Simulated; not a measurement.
# Ba6Sn2O2As, PBE: a self-consistent calculation at fixed positions

Program: an electronic-structure code (development build), plane waves with its own PAW datasets. The cell is a crystal's, with a point defect. It was generated, and needn't be a real material.

## Input

Lengths are in Å, energies in eV and positions fractional. Keys for the starting density, mixing and convergence are left out.

```yaml
crystal:
  lattice:
    - [0.289766, 8.253274, 0.062179]
    - [8.075649, 0.289766, 0.004617]
    - [4.179443, 4.227551, -5.338921]
  atoms:
    - { symbol: Ba, position: [0.228622, 0.232677, 0.527133] }
    - { symbol: Ba, position: [0.793599, 0.794568, 0.474884] }
    - { symbol: Ba, position: [0.311115, 0.293445, 0.939419] }
    - { symbol: Ba, position: [0.213776, 0.706111, 0.021471] }
    - { symbol: Ba, position: [0.707195, 0.663832, 0.06172] }
    - { symbol: Ba, position: [0.793877, 0.25394, 0.970008] }
    - { symbol: Sn, position: [0.252535, 0.695432, 0.532092] }
    - { symbol: Sn, position: [0.713425, 0.25447, 0.545921] }
    - { symbol: O, position: [0.060562, 0.003698, 0.994885] }
    - { symbol: O, position: [0.463268, 0.476226, 0.019153] }
    - { symbol: As, position: [0.534543, 0.963494, 0.012908] }
kpoints:
  mp_grid: { grid: [3, 3, 4], shift: [0.0, 0.5, 0.0] }
magnetization:
  spin_polarized: false
scf:
  occupations: { method: fermi_dirac }
  lower_state_search: "off"
hamiltonian:
  pseudopotentials: { kind: paw }
  xc: pbe
basis:
  ecutwfc: 420
```

## Result

- Free energy: -53744.5135 eV per cell, -4885.8649 eV per atom (its zero depends on the PAW datasets)
- Energy extrapolated to zero smearing: -53744.4458 eV per cell
- Valence electrons: 115
- k-points at the start of the run: 19
- Spin: not polarised

Electrons near each atom are the smooth valence density's integral over a sphere (radii in Å: Ba 1.40, Sn 1.40, O 0.95, As 1.40). The spheres may overlap, only waves up to 11 Å⁻¹ are summed, and the values aren't ionic charges.

| Atom | Electrons |
|---|---|
| Ba 1 | 7.40 |
| Ba 2 | 7.37 |
| Ba 3 | 7.46 |
| Ba 4 | 7.40 |
| Ba 5 | 7.50 |
| Ba 6 | 7.41 |
| Sn 7 | 12.21 |
| Sn 8 | 12.27 |
| O 9 | 5.58 |
| O 10 | 5.57 |
| As 11 | 14.30 |

Long-wave Fourier components of the smooth valence density, as its integral over the cell times exp(-iG·r), in electrons:

| h k l | d, Å | Re | Im |
|---|---|---|---|
| 1 0 0 | 6.587 | -14.7 | -0.94 |
| 1 0 1 | 6.488 | -9.83 | 1.13 |
| 0 1 0 | 6.449 | 3.52 | 0.02 |
| 0 1 1 | 6.447 | 18.5 | 1.44 |
| 1 1 1 | 5.977 | -12.4 | -1.63 |
| 1 -1 0 | 5.567 | -9.63 | 4.99 |
| 0 0 1 | 5.372 | 14.4 | 4.52 |
| 2 0 1 | 4.118 | 29.3 | -8.40 |
| 0 2 1 | 4.030 | 30.8 | -0.60 |
| 1 1 0 | 4.019 | 9.74 | 6.90 |
| 1 1 2 | 3.972 | 7.62 | -1.15 |
| 1 -1 -1 | 3.886 | 7.36 | 6.60 |
| 1 -1 1 | 3.846 | 7.46 | -2.05 |
| 2 1 1 | 3.580 | 24.0 | -9.46 |

This state isn't known to be the ground state.
